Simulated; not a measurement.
# Cd2Cl2O2H2, r2SCAN with spin-orbit coupling: a self-consistent calculation at fixed positions

Program: an electronic-structure code (development build), plane waves with its own PAW datasets. The cell is strained, with displaced atoms. It was generated, and needn't be a real material.

## Input

Lengths are in Å, energies in eV and positions fractional. Keys for the starting density, mixing and convergence are left out.

```yaml
crystal:
  lattice:
    - [1.780014, 3.206485, 0.008253]
    - [-1.816511, 3.227556, 0.002512]
    - [0.01611, 0.01744, 10.349468]
  atoms:
    - { symbol: Cd, position: [0.358979, 0.297595, 0.991705] }
    - { symbol: Cd, position: [0.663837, 0.685808, 0.510341] }
    - { symbol: Cl, position: [0.32954, 0.333199, 0.341025] }
    - { symbol: Cl, position: [0.665702, 0.662803, 0.829214] }
    - { symbol: O, position: [0.010079, 0.000498, 0.103513] }
    - { symbol: O, position: [0.980213, 0.006157, 0.60177] }
    - { symbol: H, position: [0.993592, 0.002538, 0.004872] }
    - { symbol: H, position: [0.998454, 0.995046, 0.496629] }
kpoints:
  mp_grid: { grid: [6, 6, 2], shift: [0.5, 0.0, 0.5] }
magnetization:
  noncollinear: true
  spin_orbit: true
scf:
  occupations: { method: fermi_dirac, width: 0.0975 }
hamiltonian:
  pseudopotentials: { kind: paw_fr }
  xc: r2scan
basis:
  ecutwfc: 500
```

## Result

- Free energy: -19857.0985 eV per cell, -2482.1373 eV per atom (its zero depends on the PAW datasets)
- Energy extrapolated to zero smearing: -19857.0985 eV per cell
- Valence electrons: 68
- k-points at the start of the run: 36
- Spin: spinor wavefunctions, with every site's spin moment under 0.01 μB

Electrons near each atom are the smooth valence density's integral over a sphere (radii in Å: Cd 1.40, Cl 1.28, O 0.95, H 0.66). The spheres may overlap, only waves up to 11 Å⁻¹ are summed, and the values aren't ionic charges.

| Atom | Electrons |
|---|---|
| Cd 1 | 18.60 |
| Cd 2 | 18.65 |
| Cl 3 | 6.20 |
| Cl 4 | 6.21 |
| O 5 | 5.70 |
| O 6 | 5.69 |
| H 7 | 1.00 |
| H 8 | 0.86 |

Long-wave Fourier components of the smooth valence density, as its integral over the cell times exp(-iG·r), in electrons:

| h k l | d, Å | Re | Im |
|---|---|---|---|
| 0 0 1 | 10.349 | -0.47 | 2.35 |
| 0 0 2 | 5.175 | 33.0 | -1.30 |
| 0 0 3 | 3.450 | -0.11 | 4.13 |
| 1 1 0 | 3.217 | -9.35 | 0.33 |
| 0 1 0 | 3.155 | -3.01 | -0.72 |
| 1 0 0 | 3.124 | -9.23 | 1.39 |
| 1 1 1 | 3.075 | 5.71 | 17.7 |
| 1 1 -1 | 3.069 | -4.43 | 19.4 |
| 0 1 -1 | 3.019 | 6.60 | -21.3 |
| 0 1 1 | 3.017 | -3.84 | -22.8 |
| 1 0 1 | 2.994 | -7.39 | -20.5 |
| 1 0 -1 | 2.987 | 4.35 | -18.2 |
| 1 1 2 | 2.736 | -12.0 | -9.79 |
| 1 1 -2 | 2.728 | -7.07 | 11.3 |

This state isn't known to be the ground state.
